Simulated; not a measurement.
# Co2B6V2, a composed functional: a self-consistent calculation at fixed positions

Program: an electronic-structure code (development build), plane waves with its own PAW datasets. The cell is strained, with displaced atoms. It was generated, and needn't be a real material.

## Input

Lengths are in Å, energies in eV and positions fractional. Keys for the starting density, mixing and convergence are left out.

```yaml
crystal:
  lattice:
    - [3.016953, 0.002796, 0.003432]
    - [1.500406, -8.751144, -0.005553]
    - [-0.003365, -0.002468, -2.96496]
  atoms:
    - { symbol: Co, position: [0.23075, 0.571688, 0.791403] }
    - { symbol: Co, position: [0.778463, 0.425786, 0.187219] }
    - { symbol: B, position: [0.670689, 0.69842, 0.735888] }
    - { symbol: B, position: [0.323299, 0.319292, 0.220229] }
    - { symbol: V, position: [0.951468, 0.123055, 0.788284] }
    - { symbol: V, position: [0.049297, 0.867901, 0.146271] }
    - { symbol: B, position: [0.287397, 0.357587, 0.762688] }
    - { symbol: B, position: [0.645438, 0.644362, 0.282756] }
    - { symbol: B, position: [0.539128, 0.949692, 0.771948] }
    - { symbol: B, position: [0.438632, 0.064211, 0.261342] }
kpoints:
  mp_grid: { grid: [4, 1, 4], shift: [0, 0, 0] }
magnetization:
  spin_polarized: false
scf:
  occupations: { method: fermi_dirac }
hamiltonian:
  pseudopotentials: { kind: paw }
  xc:
    exchange: hjs_pbesol
    correlation: pbesol
    exx: { coeff: 0.311, omega: 0.231 }
basis:
  ecutwfc: 420
```

## Result

The hybrid ran on the mesh above. Its free energy and density were then corrected to a 6×2×6 mesh, by adding the change that a PBEsol run showed between the two meshes.

- Free energy: -16913.8592 eV per cell, -1691.3859 eV per atom (its zero depends on the PAW datasets)
- Valence electrons: 78
- k-points at the start of the run: 10
- Spin: not polarised

Electrons near each atom are the smooth valence density's integral over a sphere (radii in Å: Co 1.39, B 1.15, V 1.40). The spheres may overlap, only waves up to 11 Å⁻¹ are summed, and the values aren't ionic charges.

| Atom | Electrons |
|---|---|
| Co 1 | 18.16 |
| Co 2 | 18.36 |
| B 3 | 3.88 |
| B 4 | 4.22 |
| V 5 | 12.95 |
| V 6 | 12.89 |
| B 7 | 3.97 |
| B 8 | 3.76 |
| B 9 | 3.60 |
| B 10 | 3.42 |

Long-wave Fourier components of the smooth valence density, as its integral over the cell times exp(-iG·r), in electrons:

| h k l | d, Å | Re | Im |
|---|---|---|---|
| 0 1 0 | 8.752 | -12.6 | 0.16 |
| 0 2 0 | 4.376 | 16.4 | 0.33 |
| 1 0 0 | 2.974 | 14.5 | -0.63 |
| 1 1 0 | 2.972 | 16.4 | -0.05 |
| 0 0 1 | 2.965 | 15.3 | 2.09 |
| 0 3 0 | 2.917 | -10.4 | -1.80 |
| 0 1 1 | 2.810 | -3.82 | 1.74 |
| 0 1 -1 | 2.807 | -0.72 | 0.05 |
| 1 -1 0 | 2.682 | -3.89 | 0.78 |
| 1 2 0 | 2.678 | -10.0 | 0.74 |
| 0 2 1 | 2.457 | 31.6 | 5.77 |
| 0 2 -1 | 2.453 | -23.2 | 3.25 |
| 1 -2 0 | 2.288 | 11.9 | -1.07 |
| 1 3 0 | 2.283 | 11.1 | -0.86 |

This state isn't known to be the ground state.
